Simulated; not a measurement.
# Tl4Cl4, a composed functional: a self-consistent calculation at fixed positions

Program: an electronic-structure code (development build), plane waves with its own PAW datasets. The cell is strained, with displaced atoms. It was generated, and needn't be a real material.

## Input

Lengths are in Å, energies in eV and positions fractional. Keys for the starting density, mixing and convergence are left out.

```yaml
crystal:
  lattice:
    - [7.897409, 0.106926, 0.124338]
    - [0.106926, 7.850223, 0.133982]
    - [0.062169, 0.066991, 3.994706]
  atoms:
    - { symbol: Tl, position: [0.995782, 0.051033, 0.989217] }
    - { symbol: Tl, position: [0.005821, 0.496518, 0.999718] }
    - { symbol: Tl, position: [0.492616, 0.015781, 0.028949] }
    - { symbol: Tl, position: [0.507684, 0.487477, 0.053112] }
    - { symbol: Cl, position: [0.244867, 0.238363, 0.486142] }
    - { symbol: Cl, position: [0.273975, 0.760391, 0.479767] }
    - { symbol: Cl, position: [0.755997, 0.266542, 0.526396] }
    - { symbol: Cl, position: [0.745138, 0.758497, 0.505459] }
kpoints:
  mp_grid: { grid: [3, 3, 5], shift: [0.5, 0.0, 0.5] }
magnetization:
  spin_polarized: false
scf:
  occupations: { method: fermi_dirac }
  lower_state_search: "off"
hamiltonian:
  pseudopotentials: { kind: paw }
  xc:
    exchange: { pbe: { weight: 1.0, kappa: 0.745, mu: 0.1552 } }
    correlation: lyp
basis:
  ecutwfc: 420
```

## Result

- Free energy: -49548.5785 eV per cell, -6193.5723 eV per atom (its zero depends on the PAW datasets)
- Energy extrapolated to zero smearing: -49548.5785 eV per cell
- Valence electrons: 80
- k-points at the start of the run: 23
- Spin: not polarised

Electrons near each atom are the smooth valence density's integral over a sphere (radii in Å: Tl 1.40, Cl 1.28). The spheres may overlap, only waves up to 11 Å⁻¹ are summed, and the values aren't ionic charges.

| Atom | Electrons |
|---|---|
| Tl 1 | 11.11 |
| Tl 2 | 11.09 |
| Tl 3 | 11.10 |
| Tl 4 | 11.10 |
| Cl 5 | 6.15 |
| Cl 6 | 6.12 |
| Cl 7 | 6.15 |
| Cl 8 | 6.12 |

Long-wave Fourier components of the smooth valence density, as its integral over the cell times exp(-iG·r), in electrons:

| h k l | d, Å | Re | Im |
|---|---|---|---|
| 1 0 0 | 7.892 | -0.72 | -0.01 |
| 0 1 0 | 7.845 | -0.01 | -5.81 |
| 1 1 0 | 5.639 | -0.59 | -4.56 |
| 1 -1 0 | 5.492 | -0.55 | 1.68 |
| 0 0 1 | 3.992 | 15.2 | -3.91 |
| 2 0 0 | 3.946 | 15.8 | 0.97 |
| 0 2 0 | 3.922 | 13.8 | -3.73 |
| 1 0 1 | 3.607 | -0.75 | 4.64 |
| 0 1 1 | 3.606 | 0.07 | -2.70 |
| 2 1 0 | 3.563 | -1.62 | -1.53 |
| 1 2 0 | 3.550 | -2.30 | -4.30 |
| 1 0 -1 | 3.519 | 2.75 | -4.79 |
| 0 1 -1 | 3.511 | -1.05 | -5.70 |
| 2 -1 0 | 3.489 | 0.09 | 6.45 |

This state isn't known to be the ground state.
